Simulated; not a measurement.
# Cu2Cr4O8, r2SCAN: a self-consistent calculation at fixed positions

Program: an electronic-structure code (development build), plane waves with its own PAW datasets. The cell is strained, with displaced atoms. It was generated, and needn't be a real material.

## Input

Lengths are in Å, energies in eV and positions fractional. Keys for the starting density, mixing and convergence are left out.

```yaml
crystal:
  lattice:
    - [-3.084367, 2.942685, 3.900878]
    - [2.967321, -2.992897, 3.849091]
    - [3.127084, 3.035614, -3.939786]
  atoms:
    - { symbol: Cu, position: [0.646314, 0.361378, 0.268556] }
    - { symbol: Cu, position: [0.405724, 0.645328, 0.777984] }
    - { symbol: Cr, position: [0.031125, 0.022387, 0.041945] }
    - { symbol: Cr, position: [0.002055, 0.50707, 0.986709] }
    - { symbol: Cr, position: [0.521082, 0.993215, 0.499538] }
    - { symbol: Cr, position: [0.002877, 0.005994, 0.517509] }
    - { symbol: O, position: [0.786513, 0.248476, 0.521392] }
    - { symbol: O, position: [0.261257, 0.261926, 0.495917] }
    - { symbol: O, position: [0.217289, 0.235664, 0.952259] }
    - { symbol: O, position: [0.248795, 0.789934, 0.058264] }
    - { symbol: O, position: [0.224878, 0.765186, 0.491249] }
    - { symbol: O, position: [0.749598, 0.205747, 0.967487] }
    - { symbol: O, position: [0.770105, 0.71761, 0.029681] }
    - { symbol: O, position: [0.738552, 0.775868, 0.515051] }
kpoints:
  mp_grid: { grid: [4, 4, 4], shift: [0.0, 0.0, 0.5] }
magnetization:
  spin_polarized: false
scf:
  occupations: { method: fermi_dirac }
  lower_state_search: "off"
hamiltonian:
  pseudopotentials: { kind: paw }
  xc: r2scan
basis:
  ecutwfc: 500
```

## Result

- Free energy: -31340.0903 eV per cell, -2238.5779 eV per atom (its zero depends on the PAW datasets)
- Energy extrapolated to zero smearing: -31339.8177 eV per cell
- Valence electrons: 142
- k-points at the start of the run: 32
- Spin: not polarised

Electrons near each atom are the smooth valence density's integral over a sphere (radii in Å: Cu 1.40, Cr 1.40, O 0.95). The spheres may overlap, only waves up to 11 Å⁻¹ are summed, and the values aren't ionic charges.

| Atom | Electrons |
|---|---|
| Cu 1 | 19.21 |
| Cu 2 | 19.39 |
| Cr 3 | 14.04 |
| Cr 4 | 14.28 |
| Cr 5 | 14.34 |
| Cr 6 | 14.29 |
| O 7 | 5.85 |
| O 8 | 5.73 |
| O 9 | 5.77 |
| O 10 | 5.85 |
| O 11 | 5.71 |
| O 12 | 5.72 |
| O 13 | 5.77 |
| O 14 | 5.77 |

Long-wave Fourier components of the smooth valence density, as its integral over the cell times exp(-iG·r), in electrons:

| h k l | d, Å | Re | Im |
|---|---|---|---|
| 1 0 -1 | 4.860 | 1.79 | -2.13 |
| 0 1 -1 | 4.762 | -2.47 | 4.40 |
| 0 1 0 | 4.721 | 5.03 | -0.76 |
| 1 0 0 | 4.704 | 1.86 | 2.91 |
| 0 0 1 | 4.296 | -0.12 | -0.40 |
| 1 -1 0 | 4.237 | -2.11 | 1.69 |
| 1 1 -1 | 3.873 | -3.29 | -1.45 |
| 1 -1 -1 | 3.046 | 30.2 | -3.33 |
| 1 -1 1 | 2.989 | -29.7 | 2.88 |
| 1 1 -2 | 2.921 | -28.2 | 4.44 |
| 2 0 -1 | 2.876 | 28.1 | -6.42 |
| 0 2 -1 | 2.842 | -27.1 | -10.6 |
| 1 1 0 | 2.835 | 26.9 | -8.39 |
| 1 0 -2 | 2.601 | 34.8 | 7.30 |

This state isn't known to be the ground state.
